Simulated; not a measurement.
# Te6La2, a composed functional: a self-consistent calculation at fixed positions

Program: an electronic-structure code (development build), plane waves with its own PAW datasets. The cell is a known structure type with other elements put in, at an estimated volume. It was generated, and needn't be a real material.

## Input

Lengths are in Å, energies in eV and positions fractional. Keys for the starting density, mixing and convergence are left out.

```yaml
crystal:
  lattice:
    - [4.389036, 0.0, 0.0]
    - [2.194518, -13.033526, 0.0]
    - [0.0, 0.0, -4.400778]
  atoms:
    - { symbol: Te, position: [0.99311, 0.86058, 0.25] }
    - { symbol: Te, position: [0.85369, 0.13942, 0.75] }
    - { symbol: La, position: [0.08891, 0.66218, 0.75] }
    - { symbol: La, position: [0.75109, 0.33782, 0.25] }
    - { symbol: Te, position: [0.35218, 0.14004, 0.25] }
    - { symbol: Te, position: [0.49222, 0.85996, 0.75] }
    - { symbol: Te, position: [0.21373, 0.40834, 0.75] }
    - { symbol: Te, position: [0.62207, 0.59166, 0.25] }
kpoints:
  mp_grid: { grid: [4, 2, 4], shift: [0.5, 0.5, 0.0] }
magnetization:
  spin_polarized: false
scf:
  occupations: { method: cold, width: 0.0778 }
  lower_state_search: "off"
hamiltonian:
  pseudopotentials: { kind: paw }
  xc: { exchange: r2scan, correlation: pbe }
basis:
  ecutwfc: 500
```

## Result

- Free energy: -54504.4061 eV per cell, -6813.0508 eV per atom (its zero depends on the PAW datasets)
- Energy extrapolated to zero smearing: -54504.4039 eV per cell
- Valence electrons: 118
- k-points at the start of the run: 12
- Spin: not polarised

Electrons near each atom are the smooth valence density's integral over a sphere (radii in Å: Te 1.40, La 1.40). The spheres may overlap, only waves up to 11 Å⁻¹ are summed, and the values aren't ionic charges.

| Atom | Electrons |
|---|---|
| Te 1 | 14.02 |
| Te 2 | 14.02 |
| La 3 | 8.14 |
| La 4 | 8.14 |
| Te 5 | 14.02 |
| Te 6 | 14.02 |
| Te 7 | 14.26 |
| Te 8 | 14.26 |

Long-wave Fourier components of the smooth valence density, as its integral over the cell times exp(-iG·r), in electrons:

| h k l | d, Å | Re | Im |
|---|---|---|---|
| 0 1 0 | 13.034 | 2.72 | 0.00 |
| 0 2 0 | 6.517 | -6.43 | 0.00 |
| 0 3 0 | 4.345 | -25.3 | 0.00 |
| 1 0 0 | 4.328 | -0.52 | -0.57 |
| 1 1 0 | 4.328 | -0.51 | -0.57 |
| 0 1 1 | 4.170 | 2.54 | 0.00 |
| 0 1 -1 | 4.170 | -2.54 | 0.00 |
| 1 2 0 | 3.918 | 5.37 | 3.17 |
| 1 -1 0 | 3.918 | 5.37 | 3.17 |
| 0 2 1 | 3.647 | -10.7 | 0.00 |
| 0 2 -1 | 3.647 | 10.7 | 0.00 |
| 1 3 0 | 3.358 | -13.2 | -7.47 |
| 1 -2 0 | 3.358 | -13.2 | -7.46 |
| 0 4 0 | 3.258 | -55.6 | 0.00 |

This state isn't known to be the ground state.
